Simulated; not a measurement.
# Mg2Na2Sb2, a composed functional: a self-consistent calculation at fixed positions

Program: an electronic-structure code (development build), plane waves with its own PAW datasets. The cell is strained, with displaced atoms. It was generated, and needn't be a real material.

## Input

Lengths are in Å, energies in eV and positions fractional. Keys for the starting density, mixing and convergence are left out.

```yaml
crystal:
  lattice:
    - [4.727546, 0.042665, 0.010164]
    - [0.042665, 4.62938, 0.079496]
    - [0.016689, 0.130529, 7.784523]
  atoms:
    - { symbol: Mg, position: [0.067321, 0.996125, 0.981591] }
    - { symbol: Mg, position: [0.466594, 0.523773, 0.029595] }
    - { symbol: Na, position: [0.498732, 0.984905, 0.648403] }
    - { symbol: Na, position: [0.977607, 0.418477, 0.359305] }
    - { symbol: Sb, position: [0.455067, 0.025559, 0.229834] }
    - { symbol: Sb, position: [0.018524, 0.495715, 0.786362] }
kpoints:
  mp_grid: { grid: [4, 4, 3], shift: [0.0, 0.0, 0.5] }
magnetization:
  spin_polarized: false
scf:
  occupations: { method: fermi_dirac, width: 0.0355 }
  lower_state_search: "off"
hamiltonian:
  pseudopotentials: { kind: paw }
  xc: { exchange: { b88: 0.25, rpbe: 0.75 }, correlation: lyp }
basis:
  ecutwfc: 420
```

## Result

- Free energy: -19821.6860 eV per cell, -3303.6143 eV per atom (its zero depends on the PAW datasets)
- Energy extrapolated to zero smearing: -19821.6860 eV per cell
- Valence electrons: 68
- k-points at the start of the run: 26
- Spin: not polarised

Electrons near each atom are the smooth valence density's integral over a sphere (radii in Å: Mg 1.40, Na 1.40, Sb 1.40). The spheres may overlap, only waves up to 11 Å⁻¹ are summed, and the values aren't ionic charges.

| Atom | Electrons |
|---|---|
| Mg 1 | 9.01 |
| Mg 2 | 8.96 |
| Na 3 | 8.19 |
| Na 4 | 8.21 |
| Sb 5 | 13.30 |
| Sb 6 | 13.27 |

Long-wave Fourier components of the smooth valence density, as the integral over the cell of the density times exp(-iG·r), in electrons:

| h k l | d, Å | Re | Im |
|---|---|---|---|
| 0 0 1 | 7.781 | 12.9 | -0.66 |
| 1 0 0 | 4.727 | -0.23 | -8.97 |
| 0 1 0 | 4.627 | 0.89 | -3.79 |
| 1 0 1 | 4.047 | -0.43 | 5.87 |
| 0 1 1 | 4.037 | -5.91 | -5.61 |
| 1 0 -1 | 4.033 | 1.36 | -18.2 |
| 0 1 -1 | 3.919 | 3.36 | 11.1 |
| 0 0 2 | 3.890 | -8.79 | 1.18 |
| 1 1 0 | 3.337 | -17.5 | -7.67 |
| 1 -1 0 | 3.277 | -17.9 | -0.25 |
| 1 1 1 | 3.097 | 13.7 | -0.97 |
| 1 -1 -1 | 3.043 | 20.6 | -1.05 |
| 1 1 -1 | 3.037 | 21.7 | 2.34 |
| 0 1 2 | 3.029 | 2.93 | -10.9 |

This state isn't known to be the ground state.
